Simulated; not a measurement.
# Rh4Sb4S4, r2SCAN: a self-consistent calculation at fixed positions

Program: an electronic-structure code (development build), plane waves with its own PAW datasets. The cell is a known structure type with other elements put in, at an estimated volume. It was generated, and needn't be a real material.

## Input

Lengths are in Å, energies in eV and positions fractional. Keys for the starting density, mixing and convergence are left out.

```yaml
crystal:
  lattice:
    - [5.997489, 0.0, 0.0]
    - [0.0, 5.997489, 0.0]
    - [0.0, 0.0, 5.997489]
  atoms:
    - { symbol: Rh, position: [0.98123, 0.98123, 0.98123] }
    - { symbol: Rh, position: [0.51877, 0.01877, 0.48123] }
    - { symbol: Rh, position: [0.48123, 0.51877, 0.01877] }
    - { symbol: Rh, position: [0.01877, 0.48123, 0.51877] }
    - { symbol: Sb, position: [0.62674, 0.62674, 0.62674] }
    - { symbol: Sb, position: [0.87326, 0.37326, 0.12674] }
    - { symbol: Sb, position: [0.12674, 0.87326, 0.37326] }
    - { symbol: Sb, position: [0.37326, 0.12674, 0.87326] }
    - { symbol: S, position: [0.38118, 0.38118, 0.38118] }
    - { symbol: S, position: [0.11882, 0.61882, 0.88118] }
    - { symbol: S, position: [0.88118, 0.11882, 0.61882] }
    - { symbol: S, position: [0.61882, 0.88118, 0.11882] }
kpoints:
  mp_grid: { grid: [3, 3, 3], shift: [0.5, 0.5, 0.5] }
magnetization:
  spin_polarized: false
scf:
  occupations: { method: fermi_dirac }
  lower_state_search: "off"
hamiltonian:
  pseudopotentials: { kind: paw }
  xc: r2scan
basis:
  ecutwfc: 500
```

## Result

- Free energy: -55288.6872 eV per cell, -4607.3906 eV per atom (its zero depends on the PAW datasets)
- Energy extrapolated to zero smearing: -55288.6866 eV per cell
- Valence electrons: 152
- k-points at the start of the run: 4
- Spin: not polarised

Electrons near each atom are the smooth valence density's integral over a sphere (radii in Å: Rh 1.40, Sb 1.40, S 1.32). The spheres may overlap, only waves up to 11 Å⁻¹ are summed, and the values aren't ionic charges.

| Atom | Electrons |
|---|---|
| Rh 1 | 16.59 |
| Rh 2 | 16.59 |
| Rh 3 | 16.59 |
| Rh 4 | 16.59 |
| Sb 5 | 13.22 |
| Sb 6 | 13.22 |
| Sb 7 | 13.22 |
| Sb 8 | 13.22 |
| S 9 | 5.52 |
| S 10 | 5.52 |
| S 11 | 5.52 |
| S 12 | 5.52 |

Long-wave Fourier components of the smooth valence density, as its integral over the cell times exp(-iG·r), in electrons:

| h k l | d, Å | Re | Im |
|---|---|---|---|
| 0 1 1 | 4.241 | 0.00 | -8.28 |
| 0 1 -1 | 4.241 | 0.00 | -8.28 |
| 1 0 1 | 4.241 | 0.00 | -8.28 |
| 1 0 -1 | 4.241 | 0.00 | 8.28 |
| 1 1 0 | 4.241 | 0.00 | -8.28 |
| 1 -1 0 | 4.241 | 0.00 | -8.28 |
| 1 1 1 | 3.463 | 28.3 | -10.4 |
| 1 1 -1 | 3.463 | 28.3 | 10.4 |
| 1 -1 1 | 3.463 | 28.3 | 10.4 |
| 1 -1 -1 | 3.463 | 28.3 | -10.4 |
| 0 0 2 | 2.999 | 41.9 | 0.00 |
| 0 2 0 | 2.999 | 41.9 | 0.00 |
| 2 0 0 | 2.999 | 41.9 | 0.00 |
| 0 1 2 | 2.682 | 0.00 | 25.1 |

This state isn't known to be the ground state.
